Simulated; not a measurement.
# Sn2As4Zn2, r2SCAN: a self-consistent calculation at fixed positions

Program: an electronic-structure code (development build), plane waves with its own PAW datasets. The cell is strained, with displaced atoms. It was generated, and needn't be a real material.

## Input

Lengths are in Å, energies in eV and positions fractional. Keys for the starting density, mixing and convergence are left out.

```yaml
crystal:
  lattice:
    - [0.022721, 5.821456, 0.067421]
    - [5.775112, 0.022721, 0.022648]
    - [2.876268, 2.854668, -5.896065]
  atoms:
    - { symbol: Sn, position: [0.501528, 0.508858, 0.001417] }
    - { symbol: Sn, position: [0.235638, 0.752881, 0.508069] }
    - { symbol: As, position: [0.38279, 0.366182, 0.755949] }
    - { symbol: As, position: [0.638287, 0.148327, 0.224377] }
    - { symbol: As, position: [0.865512, 0.872263, 0.756354] }
    - { symbol: As, position: [0.137405, 0.630626, 0.220678] }
    - { symbol: Zn, position: [0.008513, 0.020784, 0.001418] }
    - { symbol: Zn, position: [0.75561, 0.237675, 0.496284] }
kpoints:
  mp_grid: { grid: [4, 4, 3], shift: [0.5, 0.0, 0.0] }
magnetization:
  spin_polarized: false
scf:
  occupations: { method: methfessel_paxton, width: 0.1096 }
  lower_state_search: "off"
hamiltonian:
  pseudopotentials: { kind: paw }
  xc: r2scan
basis:
  ecutwfc: 500
```

## Result

- Free energy: -38188.0873 eV per cell, -4773.5109 eV per atom (its zero depends on the PAW datasets)
- Energy extrapolated to zero smearing: -38188.0873 eV per cell
- Valence electrons: 112
- k-points at the start of the run: 24
- Spin: not polarised

Electrons near each atom are the smooth valence density's integral over a sphere (radii in Å: Sn 1.40, As 1.40, Zn 1.40). The spheres may overlap, only waves up to 11 Å⁻¹ are summed, and the values aren't ionic charges.

| Atom | Electrons |
|---|---|
| Sn 1 | 12.57 |
| Sn 2 | 12.28 |
| As 3 | 14.22 |
| As 4 | 14.26 |
| As 5 | 14.29 |
| As 6 | 14.26 |
| Zn 7 | 11.31 |
| Zn 8 | 11.22 |

Long-wave Fourier components of the smooth valence density, as the integral over the cell of the density times exp(-iG·r), in electrons:

| h k l | d, Å | Re | Im |
|---|---|---|---|
| 0 0 1 | 5.940 | 5.63 | 0.51 |
| 1 0 0 | 5.274 | -0.42 | -0.21 |
| 0 1 0 | 5.209 | -0.63 | -1.14 |
| 1 0 1 | 5.180 | -2.10 | -0.82 |
| 0 1 1 | 5.178 | -3.64 | -0.05 |
| 1 1 1 | 4.115 | -0.23 | -3.51 |
| 1 -1 0 | 4.084 | 0.04 | 0.24 |
| 1 1 0 | 3.417 | 38.6 | 42.2 |
| 1 -1 -1 | 3.382 | 32.2 | -41.7 |
| 1 1 2 | 3.349 | 38.3 | -44.8 |
| 1 -1 1 | 3.348 | 33.0 | 43.4 |
| 1 0 -1 | 3.309 | -0.71 | 0.09 |
| 0 1 -1 | 3.277 | 0.13 | -1.64 |
| 0 1 2 | 3.254 | 2.77 | 0.94 |

This state isn't known to be the ground state.
